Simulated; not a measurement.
# Fe2O2, PBE +U: a self-consistent calculation at fixed positions

Program: an electronic-structure code (development build), plane waves with its own PAW datasets. The cell is a known structure type with other elements put in, at an estimated volume. It was generated, and needn't be a real material.

## Input

Lengths are in Å, energies in eV and positions fractional. Keys for the starting density, mixing and convergence are left out.

```yaml
crystal:
  lattice:
    - [4.34723205, 2.17361602, 2.17361602]
    - [2.17361602, 4.34723205, 2.17361602]
    - [2.17361602, 2.17361602, 4.34723205]
  symmetry: { detect: false, time_reversal: true }
  atoms:
    - { symbol: Fe, position: [0.0, 0.0, 0.0], spin: 4.0 }
    - { symbol: Fe, position: [0.5, 0.5, 0.5], spin: -4.0 }
    - { symbol: O, position: [0.25, 0.25, 0.25] }
    - { symbol: O, position: [0.75, 0.75, 0.75] }
kpoints:
  mp_grid: { grid: [7, 7, 7], shift: [0.5, 0.5, 0.5] }
magnetization:
  spin_polarized: true
scf:
  occupations: { method: fermi_dirac, width: 0.0499 }
hamiltonian:
  pseudopotentials: { kind: paw }
  xc: pbe
  hubbard:
    projectors: all-electron-ortho-atomic
    sites: [{ species: Fe, l: d, u_eff: 4.4 }]
basis:
  ecutwfc: 420
```

## Result

- Free energy: -10091.9663 eV per cell, -2522.9916 eV per atom (its zero depends on the PAW datasets)
- Energy extrapolated to zero smearing: -10091.9663 eV per cell
- Valence electrons: 44
- k-points at the start of the run: 172
- Spin: collinear
- Total spin moment of the cell: about 0.0 μB

Electrons near each atom are the smooth valence density's integral over a sphere (radii in Å: Fe 1.40, O 0.95). The spheres may overlap, only waves up to 11 Å⁻¹ are summed, and the values aren't ionic charges. The spin moments are the program's own, from other spheres that don't overlap.

| Atom | Electrons | Spin moment, μB |
|---|---|---|
| Fe 1 | 15.36 | 3.44 |
| Fe 2 | 15.36 | -3.44 |
| O 3 | 5.73 | 0.00 |
| O 4 | 5.73 | 0.00 |

Long-wave Fourier components of the smooth valence density, as its integral over the cell times exp(-iG·r), in electrons:

| h k l | d, Å | Re | Im |
|---|---|---|---|
| 0 1 1 | 2.510 | 12.3 | 0.00 |
| 1 1 0 | 2.510 | 12.5 | 0.00 |
| 1 0 1 | 2.510 | 12.5 | 0.00 |
| 2 2 2 | 2.510 | 12.6 | 0.00 |
| 2 1 1 | 2.174 | 25.0 | 0.00 |
| 1 1 2 | 2.174 | 24.9 | 0.00 |
| 1 2 1 | 2.174 | 24.9 | 0.00 |
| 2 1 2 | 1.995 | -0.20 | 0.00 |
| 2 2 1 | 1.995 | 0.20 | 0.00 |
| 2 2 3 | 1.673 | -0.26 | 0.00 |
| 2 3 2 | 1.673 | 0.26 | 0.00 |
| 0 1 -1 | 1.537 | 16.3 | 0.00 |
| 1 0 -1 | 1.537 | 16.0 | 0.00 |
| 1 -1 0 | 1.537 | 16.0 | 0.00 |

This state isn't known to be the ground state.
